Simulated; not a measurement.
# Ni5Nd, r2SCAN: a self-consistent calculation at fixed positions

Program: an electronic-structure code (development build), plane waves with its own PAW datasets. The cell matches entry 1538619 of the Crystallography Open Database, at 0.984 times its volume per atom.

## Input

Lengths are in Å, energies in eV and positions fractional. Keys for the starting density, mixing and convergence are left out.

```yaml
crystal:
  lattice:
    - [4.93415596, 0.0, 0.0]
    - [-2.46707798, 4.27310838, 0.0]
    - [0.0, 0.0, 4.00900171]
  symmetry: { detect: false, time_reversal: true }
  atoms:
    - { symbol: Ni, position: [0.3333, 0.6667, 0.0], spin: 2.0 }
    - { symbol: Ni, position: [0.6666, 0.3333, 0.0], spin: -2.0 }
    - { symbol: Ni, position: [0.5, 0.0, 0.5], spin: 2.0 }
    - { symbol: Ni, position: [0.5, 0.5, 0.5], spin: -2.0 }
    - { symbol: Ni, position: [0.0, 0.5, 0.5], spin: 2.0 }
    - { symbol: Nd, position: [0.0, 0.0, 0.0], spin: -3.0 }
kpoints:
  mp_grid: { grid: [4, 4, 5], shift: [0.0, 0.0, 0.0] }
magnetization:
  spin_polarized: true
scf:
  occupations: { method: fermi_dirac }
  lower_state_search: "off"
hamiltonian:
  pseudopotentials: { kind: paw }
  xc: r2scan
basis:
  ecutwfc: 500
```

## Result

- Free energy: -36573.2792 eV per cell, -6095.5465 eV per atom (its zero depends on the PAW datasets)
- Energy extrapolated to zero smearing: -36573.1904 eV per cell
- Valence electrons: 104
- k-points at the start of the run: 42
- Spin: collinear
- Total spin moment of the cell: about -1.1 μB

Electrons near each atom are the smooth valence density's integral over a sphere (radii in Å: Ni 1.38, Nd 1.40). The spheres may overlap, only waves up to 11 Å⁻¹ are summed, and the values aren't ionic charges. The spin moments are the program's own, from other spheres that don't overlap.

| Atom | Electrons | Spin moment, μB |
|---|---|---|
| Ni 1 | 17.88 | 0.47 |
| Ni 2 | 17.88 | 0.47 |
| Ni 3 | 17.86 | 0.58 |
| Ni 4 | 17.86 | 0.57 |
| Ni 5 | 17.86 | 0.57 |
| Nd 6 | 11.58 | -3.13 |

Long-wave Fourier components of the smooth valence density, as its integral over the cell times exp(-iG·r), in electrons:

| h k l | d, Å | Re | Im |
|---|---|---|---|
| 0 1 0 | 4.273 | -21.9 | 0.00 |
| 1 0 0 | 4.273 | -21.9 | 0.00 |
| 1 -1 0 | 4.273 | -21.9 | 0.00 |
| 0 0 1 | 4.009 | -6.38 | 0.00 |
| 0 1 1 | 2.924 | 6.32 | 0.00 |
| 0 1 -1 | 2.924 | 6.32 | 0.00 |
| 1 0 1 | 2.924 | 6.32 | 0.00 |
| 1 0 -1 | 2.924 | 6.32 | 0.00 |
| 1 -1 1 | 2.924 | 6.32 | 0.00 |
| 1 -1 -1 | 2.924 | 6.32 | 0.00 |
| 1 1 0 | 2.467 | 17.0 | 0.01 |
| 1 -2 0 | 2.467 | 17.0 | 0.01 |
| 2 -1 0 | 2.467 | 17.0 | 0.02 |
| 0 2 0 | 2.137 | 25.7 | 0.00 |

This state isn't known to be the ground state. An open f shell has many self-consistent states, and a run often ends in a higher one.
